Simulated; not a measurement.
# ZrRu3B2PtIr, PBE: a self-consistent calculation at fixed positions

Program: an electronic-structure code (development build), plane waves with its own PAW datasets. The cell is a stack of two films. It was generated, and needn't be a real material.

## Input

Lengths are in Å, energies in eV and positions fractional. Keys for the starting density, mixing and convergence are left out.

```yaml
crystal:
  lattice:
    - [2.976568, -0.018145, 0.018384]
    - [-0.029412, 4.805768, 0.071569]
    - [0.046091, 0.110693, 7.539155]
  atoms:
    - { symbol: Zr, position: [0.638186, 0.542168, 0.518168] }
    - { symbol: Ru, position: [0.092861, 0.029255, 0.527116] }
    - { symbol: Ru, position: [0.082693, 0.304367, 0.209768] }
    - { symbol: Ru, position: [0.103154, 0.822259, 0.206653] }
    - { symbol: B, position: [0.60239, 0.040398, 0.305928] }
    - { symbol: B, position: [0.607989, 0.553737, 0.092023] }
    - { symbol: Pt, position: [0.112207, 0.727758, 0.808186] }
    - { symbol: Ir, position: [0.601788, 0.253527, 0.792892] }
kpoints:
  mp_grid: { grid: [6, 4, 3], shift: [0.0, 0.0, 0.5] }
magnetization:
  spin_polarized: true
scf:
  occupations: { method: cold, width: 0.0276 }
hamiltonian:
  pseudopotentials: { kind: paw }
  xc: pbe
basis:
  ecutwfc: 420
```

## Result

- Free energy: -46588.7346 eV per cell, -5823.5918 eV per atom (its zero depends on the PAW datasets)
- Energy extrapolated to zero smearing: -46588.7344 eV per cell
- Valence electrons: 101
- k-points at the start of the run: 38
- Spin: collinear, with every site's spin moment under 0.01 μB

Electrons near each atom are the smooth valence density's integral over a sphere (radii in Å: Zr 1.40, Ru 1.40, B 1.15, Pt 1.40, Ir 1.40). The spheres may overlap, only waves up to 11 Å⁻¹ are summed, and the values aren't ionic charges.

| Atom | Electrons |
|---|---|
| Zr 1 | 10.42 |
| Ru 2 | 15.57 |
| Ru 3 | 15.96 |
| Ru 4 | 16.02 |
| B 5 | 3.69 |
| B 6 | 3.01 |
| Pt 7 | 17.05 |
| Ir 8 | 15.95 |

Long-wave Fourier components of the smooth valence density, as its integral over the cell times exp(-iG·r), in electrons:

| h k l | d, Å | Re | Im |
|---|---|---|---|
| 0 0 1 | 7.536 | -6.00 | 1.81 |
| 0 1 0 | 4.804 | 3.33 | 0.36 |
| 0 1 1 | 4.106 | -7.45 | -0.60 |
| 0 1 -1 | 3.998 | -5.53 | 5.13 |
| 0 0 2 | 3.768 | -22.4 | -2.78 |
| 0 1 2 | 3.009 | 0.88 | -0.23 |
| 1 0 0 | 2.976 | 18.3 | -10.7 |
| 0 1 -2 | 2.923 | 4.11 | 2.82 |
| 1 0 1 | 2.780 | -6.95 | -14.4 |
| 1 0 -1 | 2.756 | 7.45 | 9.70 |
| 1 -1 0 | 2.544 | -0.35 | -18.5 |
| 1 1 0 | 2.516 | 18.5 | 2.54 |
| 0 0 3 | 2.512 | -35.7 | 6.64 |
| 1 -1 -1 | 2.414 | -25.4 | 9.43 |

This state isn't known to be the ground state.
